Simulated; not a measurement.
# Tb2Pd6, PBE: a self-consistent calculation at fixed positions

Program: an electronic-structure code (development build), plane waves with its own PAW datasets. The cell matches entry 1537929 of the Crystallography Open Database, at 0.972 times its volume per atom.

## Input

Lengths are in Å, energies in eV and positions fractional. Keys for the starting density, mixing and convergence are left out.

```yaml
crystal:
  lattice:
    - [4.03529513, 0.0, 0.0]
    - [0.0, 8.07059026, 0.0]
    - [0.0, 0.0, 4.03529513]
  atoms:
    - { symbol: Tb, position: [0.0, 0.0, 0.0], spin: 6.0 }
    - { symbol: Tb, position: [0.0, 0.5, 0.0], spin: 6.0 }
    - { symbol: Pd, position: [0.0, 0.25, 0.5], spin: 1.0 }
    - { symbol: Pd, position: [0.0, 0.75, 0.5], spin: 1.0 }
    - { symbol: Pd, position: [0.5, 0.0, 0.5], spin: 1.0 }
    - { symbol: Pd, position: [0.5, 0.5, 0.5], spin: 1.0 }
    - { symbol: Pd, position: [0.5, 0.25, 0.0], spin: 1.0 }
    - { symbol: Pd, position: [0.5, 0.75, 0.0], spin: 1.0 }
kpoints:
  mp_grid: { grid: [5, 3, 5], shift: [0.0, 0.0, 0.0] }
magnetization:
  spin_polarized: true
scf:
  occupations: { method: fermi_dirac, width: 0.0108 }
hamiltonian:
  pseudopotentials: { kind: paw }
  xc: pbe
basis:
  ecutwfc: 420
```

## Result

- Free energy: -61730.9244 eV per cell, -7716.3656 eV per atom (its zero depends on the PAW datasets)
- Energy extrapolated to zero smearing: -61730.9223 eV per cell
- Valence electrons: 146
- k-points at the start of the run: 38 (the crystal's symmetry wasn't imposed)
- Spin: collinear
- Total spin moment of the cell: about 12.8 μB

Electrons near each atom are the smooth valence density's integral over a sphere (radii in Å: Tb 1.40, Pd 1.40). The spheres may overlap, only waves up to 11 Å⁻¹ are summed, and the values aren't ionic charges. The spin moments are the program's own, from other spheres that don't overlap.

| Atom | Electrons | Spin moment, μB |
|---|---|---|
| Tb 1 | 16.98 | 6.04 |
| Tb 2 | 16.98 | 6.04 |
| Pd 3 | 17.43 | 0.08 |
| Pd 4 | 17.43 | 0.08 |
| Pd 5 | 17.43 | 0.07 |
| Pd 6 | 17.43 | 0.07 |
| Pd 7 | 17.43 | 0.08 |
| Pd 8 | 17.43 | 0.08 |

Long-wave Fourier components of the smooth valence density, as its integral over the cell times exp(-iG·r), in electrons:

| h k l | d, Å | Re | Im |
|---|---|---|---|
| 0 0 1 | 4.035 | -0.19 | 0.00 |
| 0 2 0 | 4.035 | -0.20 | 0.00 |
| 1 0 0 | 4.035 | -0.20 | 0.00 |
| 0 2 1 | 2.853 | -0.30 | 0.00 |
| 0 2 -1 | 2.853 | -0.30 | 0.00 |
| 1 0 1 | 2.853 | -0.29 | 0.00 |
| 1 0 -1 | 2.853 | -0.29 | 0.00 |
| 1 2 0 | 2.853 | -0.30 | 0.00 |
| 1 -2 0 | 2.853 | -0.30 | 0.00 |
| 1 2 1 | 2.330 | 72.6 | 0.00 |
| 1 2 -1 | 2.330 | 72.6 | 0.00 |
| 1 -2 1 | 2.330 | 72.6 | 0.00 |
| 1 -2 -1 | 2.330 | 72.6 | 0.00 |
| 0 0 2 | 2.018 | 60.2 | 0.00 |

This state isn't known to be the ground state. An open f shell has many self-consistent states, and a run often ends in a higher one.
